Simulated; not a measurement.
# Zn2Y2Ag2Te6, a composed functional: a self-consistent calculation at fixed positions

Program: an electronic-structure code (development build), plane waves with its own PAW datasets. The cell is a known structure type with other elements put in, at an estimated volume. It was generated, and needn't be a real material.

## Input

Lengths are in Å, energies in eV and positions fractional. Keys for the starting density, mixing and convergence are left out.

```yaml
crystal:
  lattice:
    - [4.292215, 0.0, 0.0]
    - [2.146108, -7.120938, 0.0]
    - [0.0, 0.0, -10.867387]
  atoms:
    - { symbol: Zn, position: [0.75483, 0.49034, 0.75] }
    - { symbol: Zn, position: [0.24517, 0.50966, 0.25] }
    - { symbol: "Y", position: [0.0, 0.0, 0.0] }
    - { symbol: "Y", position: [0.0, 0.0, 0.5] }
    - { symbol: Ag, position: [0.46833, 0.06334, 0.75] }
    - { symbol: Ag, position: [0.53167, 0.93666, 0.25] }
    - { symbol: Te, position: [0.36053, 0.27894, 0.94967] }
    - { symbol: Te, position: [0.63947, 0.72106, 0.44967] }
    - { symbol: Te, position: [0.63947, 0.72106, 0.05033] }
    - { symbol: Te, position: [0.36053, 0.27894, 0.55033] }
    - { symbol: Te, position: [0.07954, 0.84092, 0.75] }
    - { symbol: Te, position: [0.92046, 0.15908, 0.25] }
kpoints:
  mp_grid: { grid: [5, 3, 2], shift: [0.0, 0.0, 0.0] }
magnetization:
  spin_polarized: false
scf:
  occupations: { method: fermi_dirac }
  lower_state_search: "off"
hamiltonian:
  pseudopotentials: { kind: paw }
  xc: { exchange: r2scan, correlation: pbesol }
basis:
  ecutwfc: 500
```

## Result

- Free energy: -71651.3319 eV per cell, -5970.9443 eV per atom (its zero depends on the PAW datasets)
- Energy extrapolated to zero smearing: -71651.2326 eV per cell
- Valence electrons: 180
- k-points at the start of the run: 16
- Spin: not polarised

Electrons near each atom are the smooth valence density's integral over a sphere (radii in Å: Zn 1.40, Y 1.40, Ag 1.40, Te 1.40). The spheres may overlap, only waves up to 11 Å⁻¹ are summed, and the values aren't ionic charges.

| Atom | Electrons |
|---|---|
| Zn 1 | 10.66 |
| Zn 2 | 10.66 |
| Y 3 | 8.90 |
| Y 4 | 8.90 |
| Ag 5 | 18.27 |
| Ag 6 | 18.27 |
| Te 7 | 14.21 |
| Te 8 | 14.21 |
| Te 9 | 14.21 |
| Te 10 | 14.21 |
| Te 11 | 14.27 |
| Te 12 | 14.27 |

Long-wave Fourier components of the smooth valence density, as its integral over the cell times exp(-iG·r), in electrons:

| h k l | d, Å | Re | Im |
|---|---|---|---|
| 0 1 0 | 7.121 | 33.8 | 0.00 |
| 0 1 1 | 5.956 | 8.12 | 0.00 |
| 0 1 -1 | 5.956 | -8.12 | 0.00 |
| 0 0 2 | 5.434 | -20.9 | 0.00 |
| 0 1 2 | 4.320 | -14.4 | 0.00 |
| 0 1 -2 | 4.320 | -14.4 | 0.00 |
| 1 0 0 | 4.110 | -24.6 | 0.00 |
| 1 1 0 | 4.110 | -24.6 | 0.00 |
| 1 0 1 | 3.844 | 8.80 | 0.00 |
| 1 0 -1 | 3.844 | -8.80 | 0.00 |
| 1 1 1 | 3.844 | -8.79 | 0.00 |
| 1 1 -1 | 3.844 | 8.79 | 0.00 |
| 0 2 0 | 3.561 | 0.90 | 0.00 |
| 0 2 1 | 3.384 | -6.12 | 0.00 |

This state isn't known to be the ground state.
